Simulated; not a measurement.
# SbCdAgRh6B2Tb2, PBE: a self-consistent calculation at fixed positions

Program: an electronic-structure code (development build), plane waves with its own PAW datasets. The cell is a stack of two films. It was generated, and needn't be a real material.

## Input

Lengths are in Å, energies in eV and positions fractional. Keys for the starting density, mixing and convergence are left out.

```yaml
crystal:
  lattice:
    - [4.435505, -0.027505, 0.075026]
    - [-0.027505, 4.512899, 0.013399]
    - [0.206447, 0.036869, 11.615815]
  atoms:
    - { symbol: Sb, position: [0.699681, 0.853048, 0.220151] }
    - { symbol: Cd, position: [0.230104, 0.318412, 0.22006] }
    - { symbol: Ag, position: [0.721193, 0.296082, 0.067667] }
    - { symbol: Rh, position: [0.972386, 0.907672, 0.381902] }
    - { symbol: Rh, position: [0.981687, 0.9313, 0.714733] }
    - { symbol: Rh, position: [0.975952, 0.360598, 0.525683] }
    - { symbol: Rh, position: [0.976103, 0.439168, 0.864982] }
    - { symbol: Rh, position: [0.523653, 0.420736, 0.380296] }
    - { symbol: Rh, position: [0.460841, 0.394081, 0.708444] }
    - { symbol: B, position: [0.999126, 0.342102, 0.366849] }
    - { symbol: B, position: [0.998192, 0.383759, 0.718937] }
    - { symbol: Tb, position: [0.50353, 0.86106, 0.541988] }
    - { symbol: Tb, position: [0.466468, 0.876287, 0.874975] }
kpoints:
  mp_grid: { grid: [4, 4, 2], shift: [0.5, 0.5, 0.0] }
magnetization:
  spin_polarized: false
scf:
  occupations: { method: fermi_dirac }
  lower_state_search: "off"
hamiltonian:
  pseudopotentials: { kind: paw }
  xc: pbe
basis:
  ecutwfc: 420
```

## Result

- Free energy: -80935.9203 eV per cell, -6225.8400 eV per atom (its zero depends on the PAW datasets)
- Energy extrapolated to zero smearing: -80934.9856 eV per cell
- Valence electrons: 200
- k-points at the start of the run: 16
- Spin: not polarised

Electrons near each atom are the smooth valence density's integral over a sphere (radii in Å: Sb 1.40, Cd 1.40, Ag 1.40, Rh 1.40, B 1.15, Tb 1.40). The spheres may overlap, only waves up to 11 Å⁻¹ are summed, and the values aren't ionic charges.

| Atom | Electrons |
|---|---|
| Sb 1 | 13.32 |
| Cd 2 | 19.21 |
| Ag 3 | 18.14 |
| Rh 4 | 16.72 |
| Rh 5 | 16.33 |
| Rh 6 | 16.59 |
| Rh 7 | 16.63 |
| Rh 8 | 16.53 |
| Rh 9 | 16.33 |
| B 10 | 3.67 |
| B 11 | 3.82 |
| Tb 12 | 16.98 |
| Tb 13 | 16.87 |

Long-wave Fourier components of the smooth valence density, as its integral over the cell times exp(-iG·r), in electrons:

| h k l | d, Å | Re | Im |
|---|---|---|---|
| 0 0 1 | 11.611 | -21.4 | 2.16 |
| 0 0 2 | 5.805 | -17.5 | 11.7 |
| 0 1 0 | 4.513 | -7.49 | -19.7 |
| 1 0 0 | 4.433 | -1.98 | 13.9 |
| 0 1 1 | 4.215 | -17.1 | -7.29 |
| 0 1 -1 | 4.197 | 9.08 | -11.8 |
| 1 0 1 | 4.190 | 1.28 | 8.83 |
| 1 0 -1 | 4.095 | -9.91 | 4.94 |
| 0 0 3 | 3.870 | -15.8 | -1.29 |
| 1 0 2 | 3.584 | 1.21 | 23.5 |
| 0 1 2 | 3.574 | -17.7 | -1.71 |
| 0 1 -2 | 3.552 | 14.6 | 1.40 |
| 1 0 -2 | 3.466 | -9.24 | 11.2 |
| 1 -1 0 | 3.182 | 6.75 | 18.1 |

This state isn't known to be the ground state.
